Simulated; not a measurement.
# Sm2Ni2Al8, BLYP: a self-consistent calculation at fixed positions

Program: an electronic-structure code (development build), plane waves with its own PAW datasets. The cell is a crystal's, with a point defect. It was generated, and needn't be a real material.

## Input

Lengths are in Å, energies in eV and positions fractional. Keys for the starting density, mixing and convergence are left out.

```yaml
crystal:
  lattice:
    - [4.220468, -0.004283, -0.009932]
    - [2.118382, -8.065996, -0.01587]
    - [0.016033, -0.009251, -6.819351]
  atoms:
    - { symbol: Sm, position: [0.407317, 0.240051, 0.747802] }
    - { symbol: Sm, position: [0.581473, 0.784327, 0.250929] }
    - { symbol: Ni, position: [0.700449, 0.558406, 0.761582] }
    - { symbol: Al, position: [0.264203, 0.44647, 0.256565] }
    - { symbol: Al, position: [0.19259, 0.630929, 0.923461] }
    - { symbol: Al, position: [0.80266, 0.367969, 0.479342] }
    - { symbol: Al, position: [0.835343, 0.379835, 0.072443] }
    - { symbol: Ni, position: [0.208397, 0.627941, 0.563385] }
    - { symbol: Al, position: [0.54282, 0.86077, 0.732924] }
    - { symbol: Al, position: [0.417902, 0.152395, 0.249186] }
    - { symbol: Al, position: [0.975227, 0.008566, 0.982912] }
    - { symbol: Al, position: [0.976763, 0.009342, 0.504126] }
kpoints:
  mp_grid: { grid: [5, 3, 3], shift: [0.5, 0.5, 0.5] }
magnetization:
  spin_polarized: false
scf:
  occupations: { method: gaussian, width: 0.0951 }
  lower_state_search: "off"
hamiltonian:
  pseudopotentials: { kind: paw }
  xc: blyp
basis:
  ecutwfc: 420
```

## Result

- Free energy: -32546.1802 eV per cell, -2712.1817 eV per atom (its zero depends on the PAW datasets)
- Energy extrapolated to zero smearing: -32546.1376 eV per cell
- Valence electrons: 92
- k-points at the start of the run: 23
- Spin: not polarised

Electrons near each atom are the smooth valence density's integral over a sphere (radii in Å: Sm 1.40, Ni 1.38, Al 1.40). The spheres may overlap, only waves up to 11 Å⁻¹ are summed, and the values aren't ionic charges.

| Atom | Electrons |
|---|---|
| Sm 1 | 13.78 |
| Sm 2 | 13.70 |
| Ni 3 | 17.82 |
| Al 4 | 2.47 |
| Al 5 | 2.22 |
| Al 6 | 2.19 |
| Al 7 | 2.22 |
| Ni 8 | 17.52 |
| Al 9 | 2.03 |
| Al 10 | 2.11 |
| Al 11 | 1.93 |
| Al 12 | 1.97 |

Long-wave Fourier components of the smooth valence density, as its integral over the cell times exp(-iG·r), in electrons:

| h k l | d, Å | Re | Im |
|---|---|---|---|
| 0 1 0 | 8.064 | -23.6 | 15.4 |
| 0 0 1 | 6.819 | -13.3 | 21.4 |
| 0 1 1 | 5.214 | 18.0 | -28.4 |
| 0 1 -1 | 5.200 | -1.66 | 10.3 |
| 1 1 0 | 4.085 | -5.45 | -1.49 |
| 1 0 0 | 4.081 | -18.1 | -0.97 |
| 0 2 0 | 4.032 | -7.33 | -20.6 |
| 1 1 1 | 3.512 | -11.4 | -8.68 |
| 1 0 1 | 3.508 | -2.11 | 10.6 |
| 1 1 -1 | 3.496 | -2.09 | -15.2 |
| 1 0 -1 | 3.496 | -4.14 | 15.8 |
| 0 2 1 | 3.475 | 22.2 | 21.0 |
| 0 2 -1 | 3.467 | -19.1 | 2.47 |
| 0 0 2 | 3.410 | -22.8 | -8.18 |

This state isn't known to be the ground state.
